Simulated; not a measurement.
# Ni2Sb2Ho2, PBE: a self-consistent calculation at fixed positions

Program: an electronic-structure code (development build), plane waves with its own PAW datasets. The cell matches entry 1537832 of the Crystallography Open Database, at 1.049 times its volume per atom.

## Input

Lengths are in Å, energies in eV and positions fractional. Keys for the starting density, mixing and convergence are left out.

```yaml
crystal:
  lattice:
    - [3.19586839, 6.39173678, 3.19586839]
    - [3.19586839, 0.0, 3.19586839]
    - [-3.19586839, 0.0, 3.19586839]
  atoms:
    - { symbol: Ni, position: [0.25, 0.25, 0.0], spin: 2.0 }
    - { symbol: Ni, position: [0.75, 0.25, 0.5], spin: 2.0 }
    - { symbol: Sb, position: [0.0, 0.0, 0.0] }
    - { symbol: Sb, position: [0.5, 0.0, 0.5] }
    - { symbol: Ho, position: [0.0, 0.5, 0.5], spin: 4.0 }
    - { symbol: Ho, position: [0.5, 0.5, 0.0], spin: 4.0 }
kpoints:
  mp_grid: { grid: [3, 5, 4], shift: [0.5, 0.5, 0.0] }
magnetization:
  spin_polarized: true
scf:
  occupations: { method: fermi_dirac }
hamiltonian:
  pseudopotentials: { kind: paw }
  xc: pbe
basis:
  ecutwfc: 420
```

## Result

- Free energy: -47291.8784 eV per cell, -7881.9797 eV per atom (its zero depends on the PAW datasets)
- Energy extrapolated to zero smearing: -47291.7864 eV per cell
- Valence electrons: 108
- k-points at the start of the run: 31 (the crystal's symmetry wasn't imposed)
- Spin: collinear
- Total spin moment of the cell: about 7.6 μB

Electrons near each atom are the smooth valence density's integral over a sphere (radii in Å: Ni 1.38, Sb 1.40, Ho 1.40). The spheres may overlap, only waves up to 11 Å⁻¹ are summed, and the values aren't ionic charges. The spin moments are the program's own, from other spheres that don't overlap.

| Atom | Electrons | Spin moment, μB |
|---|---|---|
| Ni 1 | 17.70 | 0.07 |
| Ni 2 | 17.70 | 0.07 |
| Sb 3 | 13.23 | 0.00 |
| Sb 4 | 13.23 | 0.00 |
| Ho 5 | 18.94 | 3.71 |
| Ho 6 | 18.94 | 3.71 |

Long-wave Fourier components of the smooth valence density, as its integral over the cell times exp(-iG·r), in electrons:

| h k l | d, Å | Re | Im |
|---|---|---|---|
| 1 0 1 | 3.690 | -9.83 | -29.8 |
| 1 0 -1 | 3.690 | -9.83 | -29.8 |
| 2 1 0 | 3.690 | -9.83 | 29.8 |
| 0 1 0 | 3.690 | -9.83 | -29.8 |
| 1 1 1 | 3.196 | 18.7 | 0.00 |
| 2 0 0 | 3.196 | 18.7 | 0.01 |
| 1 1 -1 | 3.196 | 18.7 | 0.00 |
| 0 0 2 | 2.260 | 57.7 | 0.00 |
| 1 -1 -1 | 2.260 | 57.7 | 0.00 |
| 3 1 1 | 2.260 | 57.7 | 0.00 |
| 3 1 -1 | 2.260 | 57.7 | 0.00 |
| 1 -1 1 | 2.260 | 57.7 | 0.00 |
| 2 2 0 | 2.260 | 57.7 | 0.00 |
| 0 1 2 | 1.927 | -6.71 | -20.2 |

This state isn't known to be the ground state. An open f shell has many self-consistent states, and a run often ends in a higher one.
